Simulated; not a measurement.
# CsF6Bi, r2SCAN: a self-consistent calculation at fixed positions

Program: an electronic-structure code (development build), plane waves with its own PAW datasets. The cell is a slab in vacuum. It was generated, and needn't be a real material.

## Input

Lengths are in Å, energies in eV and positions fractional. Keys for the starting density, mixing and convergence are left out.

```yaml
crystal:
  lattice:
    - [5.181257, 0.0, 0.0]
    - [-0.787341, 5.585848, 0.0]
    - [0.0, 0.0, 21.09685399]
  atoms:
    - { symbol: Cs, position: [0.520436, 0.471104, 0.40290368] }
    - { symbol: F, position: [0.686442, 0.021611, 0.46596308] }
    - { symbol: F, position: [0.555155, 0.727245, 0.55459424] }
    - { symbol: F, position: [0.027603, 0.702903, 0.47535847] }
    - { symbol: F, position: [0.973308, 0.782257, 0.59709633] }
    - { symbol: F, position: [0.125001, 0.073547, 0.50258184] }
    - { symbol: F, position: [0.701603, 0.190078, 0.58188347] }
    - { symbol: Bi, position: [0.859115, 0.901142, 0.52639055] }
kpoints:
  mp_grid: { grid: [4, 3, 1], shift: [0.5, 0.0, 0.0] }
magnetization:
  spin_polarized: false
scf:
  occupations: { method: fermi_dirac }
  lower_state_search: "off"
hamiltonian:
  pseudopotentials: { kind: paw }
  xc: r2scan
efield:
  axis: 3
  dipole_correction: true
basis:
  ecutwfc: 500
```

## Result

- Free energy: -22948.5567 eV per cell, -2868.5696 eV per atom (its zero depends on the PAW datasets)
- Energy extrapolated to zero smearing: -22948.5319 eV per cell
- Valence electrons: 66
- k-points at the start of the run: 6
- Spin: not polarised

Electrons near each atom are the smooth valence density's integral over a sphere (radii in Å: Cs 1.40, F 0.96, Bi 1.40). The spheres may overlap, only waves up to 11 Å⁻¹ are summed, and the values aren't ionic charges.

| Atom | Electrons |
|---|---|
| Cs 1 | 6.65 |
| F 2 | 6.94 |
| F 3 | 6.81 |
| F 4 | 6.85 |
| F 5 | 6.87 |
| F 6 | 7.06 |
| F 7 | 6.64 |
| Bi 8 | 15.53 |

Long-wave Fourier components of the smooth valence density, as its integral over the cell times exp(-iG·r), in electrons:

| h k l | d, Å | Re | Im |
|---|---|---|---|
| 0 0 1 | 21.097 | -60.7 | 5.10 |
| 0 0 2 | 10.548 | 47.0 | -9.39 |
| 0 0 3 | 7.032 | -29.6 | 11.7 |
| 0 1 0 | 5.586 | 16.8 | 14.9 |
| 0 1 1 | 5.400 | -20.7 | -8.58 |
| 0 1 -1 | 5.400 | -13.3 | -19.7 |
| 0 0 4 | 5.274 | 13.8 | -11.2 |
| 1 0 0 | 5.130 | 8.10 | 19.3 |
| 1 0 1 | 4.985 | -12.7 | -13.0 |
| 1 0 -1 | 4.985 | -4.22 | -22.3 |
| 0 1 2 | 4.936 | 23.5 | 3.07 |
| 0 1 -2 | 4.936 | 11.2 | 20.8 |
| 1 0 2 | 4.614 | 16.8 | 6.18 |
| 1 0 -2 | 4.614 | 1.93 | 19.9 |

This state isn't known to be the ground state.
